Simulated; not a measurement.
# MgPbLi2Y2Sb2Pt2, a composed functional: a self-consistent calculation at fixed positions

Program: an electronic-structure code (development build), plane waves with its own PAW datasets. The cell is a stack of two films. It was generated, and needn't be a real material.

## Input

Lengths are in Å, energies in eV and positions fractional. Keys for the starting density, mixing and convergence are left out.

```yaml
crystal:
  lattice:
    - [4.705025, -0.012609, -0.012579]
    - [2.363433, -4.109808, -0.00424]
    - [-0.031288, -0.005886, 11.758096]
  atoms:
    - { symbol: Mg, position: [0.298637, 0.258451, 0.045119] }
    - { symbol: Pb, position: [0.965139, 0.935849, 0.22031] }
    - { symbol: Li, position: [0.620266, 0.603742, 0.130586] }
    - { symbol: Li, position: [0.293514, 0.265678, 0.303432] }
    - { symbol: "Y", position: [0.788478, 0.348155, 0.409123] }
    - { symbol: "Y", position: [0.138121, 0.67201, 0.71876] }
    - { symbol: Sb, position: [0.452941, 0.012799, 0.562694] }
    - { symbol: Sb, position: [0.794863, 0.343285, 0.875674] }
    - { symbol: Pt, position: [0.813492, 0.343982, 0.639643] }
    - { symbol: Pt, position: [0.128902, 0.678522, 0.946669] }
kpoints:
  mp_grid: { grid: [5, 5, 2], shift: [0.5, 0.5, 0.5] }
magnetization:
  spin_polarized: false
scf:
  occupations: { method: fermi_dirac }
  lower_state_search: "off"
hamiltonian:
  pseudopotentials: { kind: paw }
  xc: { exchange: rpw86, correlation: pbe }
basis:
  ecutwfc: 420
```

## Result

- Free energy: -60386.5193 eV per cell, -6038.6519 eV per atom (its zero depends on the PAW datasets)
- Energy extrapolated to zero smearing: -60386.4842 eV per cell
- Valence electrons: 118
- k-points at the start of the run: 25
- Spin: not polarised

Electrons near each atom are the smooth valence density's integral over a sphere (radii in Å: Mg 1.40, Pb 1.40, Li 1.40, Y 1.40, Sb 1.40, Pt 1.40). The spheres may overlap, only waves up to 11 Å⁻¹ are summed, and the values aren't ionic charges.

| Atom | Electrons |
|---|---|
| Mg 1 | 9.57 |
| Pb 2 | 12.20 |
| Li 3 | 2.68 |
| Li 4 | 2.85 |
| Y 5 | 8.99 |
| Y 6 | 9.03 |
| Sb 7 | 13.20 |
| Sb 8 | 13.16 |
| Pt 9 | 17.16 |
| Pt 10 | 17.16 |

Long-wave Fourier components of the smooth valence density, as its integral over the cell times exp(-iG·r), in electrons:

| h k l | d, Å | Re | Im |
|---|---|---|---|
| 0 0 1 | 11.758 | 4.32 | 18.7 |
| 0 0 2 | 5.879 | 8.57 | -7.32 |
| 0 1 0 | 4.104 | -9.44 | -13.6 |
| 1 1 0 | 4.091 | 14.6 | -0.90 |
| 1 0 0 | 4.072 | 18.4 | 5.25 |
| 0 0 3 | 3.919 | 12.2 | 25.0 |
| 0 1 1 | 3.876 | -8.15 | -4.68 |
| 0 1 -1 | 3.873 | -13.5 | 26.7 |
| 1 1 -1 | 3.869 | -2.15 | 16.0 |
| 1 1 1 | 3.859 | 12.8 | 24.3 |
| 1 0 -1 | 3.854 | 17.8 | -18.1 |
| 1 0 1 | 3.842 | 8.56 | -14.5 |
| 0 1 2 | 3.366 | -5.24 | -17.1 |
| 1 1 -2 | 3.365 | -11.8 | -12.2 |

This state isn't known to be the ground state.
